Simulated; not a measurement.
# Tb3N3, a composed functional: a self-consistent calculation at fixed positions

Program: an electronic-structure code (development build), plane waves with its own PAW datasets. The cell is a slab in vacuum. It was generated, and needn't be a real material.

## Input

Lengths are in Å, energies in eV and positions fractional. Keys for the starting density, mixing and convergence are left out.

```yaml
crystal:
  lattice:
    - [3.460391, 0.0, 0.0]
    - [-1.772581, -5.834565, 0.0]
    - [0.0, 0.0, 20.80844473]
  atoms:
    - { symbol: Tb, position: [0.940456, 0.144959, 0.408488] }
    - { symbol: Tb, position: [0.728749, 0.558926, 0.47870405] }
    - { symbol: Tb, position: [0.425792, 0.015884, 0.55884855] }
    - { symbol: "N", position: [0.283292, 0.810018, 0.45149567] }
    - { symbol: "N", position: [0.069395, 0.289551, 0.51606289] }
    - { symbol: "N", position: [0.753096, 0.720482, 0.591512] }
kpoints:
  mp_grid: { grid: [5, 3, 1], shift: [0.0, 0.5, 0.0] }
magnetization:
  spin_polarized: false
scf:
  occupations: { method: fermi_dirac }
  lower_state_search: "off"
hamiltonian:
  pseudopotentials: { kind: paw }
  xc: { exchange: pbe, correlation: pbe }
efield:
  axis: 3
  dipole_correction: true
basis:
  ecutwfc: 420
```

## Result

- Free energy: -30969.4439 eV per cell, -5161.5740 eV per atom (its zero depends on the PAW datasets)
- Energy extrapolated to zero smearing: -30968.3297 eV per cell
- Valence electrons: 72
- k-points at the start of the run: 8
- Spin: not polarised

Electrons near each atom are the smooth valence density's integral over a sphere (radii in Å: Tb 1.40, N 1.02). The spheres may overlap, only waves up to 11 Å⁻¹ are summed, and the values aren't ionic charges.

| Atom | Electrons |
|---|---|
| Tb 1 | 16.89 |
| Tb 2 | 17.03 |
| Tb 3 | 16.81 |
| N 4 | 4.67 |
| N 5 | 4.67 |
| N 6 | 4.41 |

Long-wave Fourier components of the smooth valence density, as its integral over the cell times exp(-iG·r), in electrons:

| h k l | d, Å | Re | Im |
|---|---|---|---|
| 0 0 1 | 20.808 | -65.7 | -4.15 |
| 0 0 2 | 10.404 | 48.9 | 6.39 |
| 0 0 3 | 6.936 | -27.4 | -5.93 |
| 0 1 0 | 5.835 | 10.4 | -3.92 |
| 0 1 1 | 5.618 | -14.2 | 4.02 |
| 0 1 -1 | 5.618 | -1.65 | 1.54 |
| 0 0 4 | 5.202 | 7.35 | 3.33 |
| 0 1 2 | 5.089 | 10.8 | -3.33 |
| 0 1 -2 | 5.089 | -8.09 | 3.61 |
| 0 1 3 | 4.465 | -0.67 | 3.44 |
| 0 1 -3 | 4.465 | 15.1 | -10.7 |
| 0 0 5 | 4.162 | 6.57 | -0.04 |
| 0 1 4 | 3.883 | -13.1 | -5.22 |
| 0 1 -4 | 3.883 | -17.2 | 17.7 |

This state isn't known to be the ground state.
